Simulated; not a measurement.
# Cu2La2Si2, a composed functional: a self-consistent calculation at fixed positions

Program: an electronic-structure code (development build), plane waves with its own PAW datasets. The cell is a known structure type with other elements put in, at an estimated volume. It was generated, and needn't be a real material.

## Input

Lengths are in Å, energies in eV and positions fractional. Keys for the starting density, mixing and convergence are left out.

```yaml
crystal:
  lattice:
    - [4.333551, 0.0, 0.0]
    - [-2.166776, 3.752968, 0.0]
    - [0.0, 0.0, 7.783046]
  atoms:
    - { symbol: Cu, position: [0.3333, 0.6667, 0.25] }
    - { symbol: Cu, position: [0.6666, 0.3333, 0.75] }
    - { symbol: La, position: [0.0, 0.0, 0.0] }
    - { symbol: La, position: [0.0, 0.0, 0.5] }
    - { symbol: Si, position: [0.3333, 0.6667, 0.75] }
    - { symbol: Si, position: [0.6666, 0.3333, 0.25] }
kpoints:
  mp_grid: { grid: [5, 5, 3], shift: [0.0, 0.0, 0.5] }
magnetization:
  spin_polarized: false
scf:
  occupations: { method: methfessel_paxton, width: 0.0506 }
  lower_state_search: "off"
hamiltonian:
  pseudopotentials: { kind: paw }
  xc: { exchange: { rpbe: 0.78, pbe: 0.22 }, correlation: pbe }
basis:
  ecutwfc: 420
```

## Result

- Free energy: -27053.6933 eV per cell, -4508.9489 eV per atom (its zero depends on the PAW datasets)
- Energy extrapolated to zero smearing: -27053.6928 eV per cell
- Valence electrons: 68
- k-points at the start of the run: 18
- Spin: not polarised

Electrons near each atom are the smooth valence density's integral over a sphere (radii in Å: Cu 1.40, La 1.40, Si 1.40). The spheres may overlap, only waves up to 11 Å⁻¹ are summed, and the values aren't ionic charges.

| Atom | Electrons |
|---|---|
| Cu 1 | 18.61 |
| Cu 2 | 18.61 |
| La 3 | 8.27 |
| La 4 | 8.27 |
| Si 5 | 3.41 |
| Si 6 | 3.41 |

Long-wave Fourier components of the smooth valence density, as its integral over the cell times exp(-iG·r), in electrons:

| h k l | d, Å | Re | Im |
|---|---|---|---|
| 0 0 2 | 3.892 | -24.4 | 0.00 |
| 0 1 0 | 3.753 | -6.70 | 0.00 |
| 1 -1 0 | 3.753 | -6.71 | -0.01 |
| 1 0 0 | 3.753 | -6.71 | -0.01 |
| 0 1 1 | 3.381 | 23.9 | 0.00 |
| 0 1 -1 | 3.381 | -23.9 | 0.00 |
| 1 0 1 | 3.381 | -23.9 | -0.01 |
| 1 0 -1 | 3.381 | 23.9 | 0.01 |
| 1 -1 1 | 3.381 | 23.9 | 0.01 |
| 1 -1 -1 | 3.381 | -23.9 | -0.01 |
| 0 1 2 | 2.701 | 21.1 | 0.00 |
| 0 1 -2 | 2.701 | 21.1 | 0.00 |
| 1 -1 2 | 2.701 | 21.1 | 0.00 |
| 1 -1 -2 | 2.701 | 21.1 | 0.00 |

This state isn't known to be the ground state.
